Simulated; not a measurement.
# Zn3Rb4O4, r2SCAN: a self-consistent calculation at fixed positions

Program: an electronic-structure code (development build), plane waves with its own PAW datasets. The cell is a crystal's, with a point defect. It was generated, and needn't be a real material.

## Input

Lengths are in Å, energies in eV and positions fractional. Keys for the starting density, mixing and convergence are left out.

```yaml
crystal:
  lattice:
    - [0.064819, 0.042719, 5.79963]
    - [5.013943, -4.894253, 2.918172]
    - [5.016211, 4.961341, -2.810491]
  atoms:
    - { symbol: Zn, position: [0.396523, 0.191717, 0.506867] }
    - { symbol: Zn, position: [0.408781, 0.485864, 0.760257] }
    - { symbol: Zn, position: [0.134677, 0.809382, 0.507059] }
    - { symbol: Rb, position: [0.706556, 0.177041, 0.169481] }
    - { symbol: Rb, position: [0.057933, 0.201358, 0.78134] }
    - { symbol: Rb, position: [0.714359, 0.811882, 0.791161] }
    - { symbol: Rb, position: [0.423509, 0.795009, 0.194226] }
    - { symbol: O, position: [0.248342, 0.176383, 0.216729] }
    - { symbol: O, position: [0.540112, 0.202869, 0.794084] }
    - { symbol: O, position: [0.227977, 0.780508, 0.763482] }
    - { symbol: O, position: [0.915293, 0.820927, 0.211945] }
kpoints:
  mp_grid: { grid: [4, 3, 3], shift: [0.0, 0.5, 0.0] }
magnetization:
  spin_polarized: false
scf:
  occupations: { method: methfessel_paxton, width: 0.0174 }
  lower_state_search: "off"
hamiltonian:
  pseudopotentials: { kind: paw }
  xc: r2scan
basis:
  ecutwfc: 500
```

## Result

- Free energy: -25362.0683 eV per cell, -2305.6426 eV per atom (its zero depends on the PAW datasets)
- Energy extrapolated to zero smearing: -25362.0683 eV per cell
- Valence electrons: 96
- k-points at the start of the run: 19
- Spin: not polarised

Electrons near each atom are the smooth valence density's integral over a sphere (radii in Å: Zn 1.40, Rb 1.40, O 0.95). The spheres may overlap, only waves up to 11 Å⁻¹ are summed, and the values aren't ionic charges.

| Atom | Electrons |
|---|---|
| Zn 1 | 11.16 |
| Zn 2 | 11.23 |
| Zn 3 | 11.40 |
| Rb 4 | 7.54 |
| Rb 5 | 7.48 |
| Rb 6 | 7.49 |
| Rb 7 | 7.49 |
| O 8 | 5.49 |
| O 9 | 5.60 |
| O 10 | 5.62 |
| O 11 | 5.50 |

Long-wave Fourier components of the smooth valence density, as its integral over the cell times exp(-iG·r), in electrons:

| h k l | d, Å | Re | Im |
|---|---|---|---|
| 0 0 1 | 7.091 | -6.85 | 12.6 |
| 0 1 0 | 6.998 | 15.6 | -0.55 |
| 1 1 0 | 5.067 | 8.21 | 16.3 |
| 1 0 0 | 5.034 | -12.6 | -19.2 |
| 0 1 1 | 5.014 | -1.62 | -13.2 |
| 1 0 -1 | 4.973 | -7.70 | 22.7 |
| 1 1 -1 | 4.972 | 5.49 | -14.3 |
| 0 1 -1 | 4.948 | -4.81 | 10.7 |
| 1 1 1 | 3.599 | -5.59 | 1.23 |
| 1 0 1 | 3.575 | 4.85 | 6.90 |
| 1 2 0 | 3.552 | -5.33 | 15.2 |
| 0 0 2 | 3.546 | -25.3 | -4.58 |
| 1 -1 0 | 3.518 | 6.57 | -12.1 |
| 1 0 -2 | 3.509 | 6.86 | -4.57 |

This state isn't known to be the ground state.
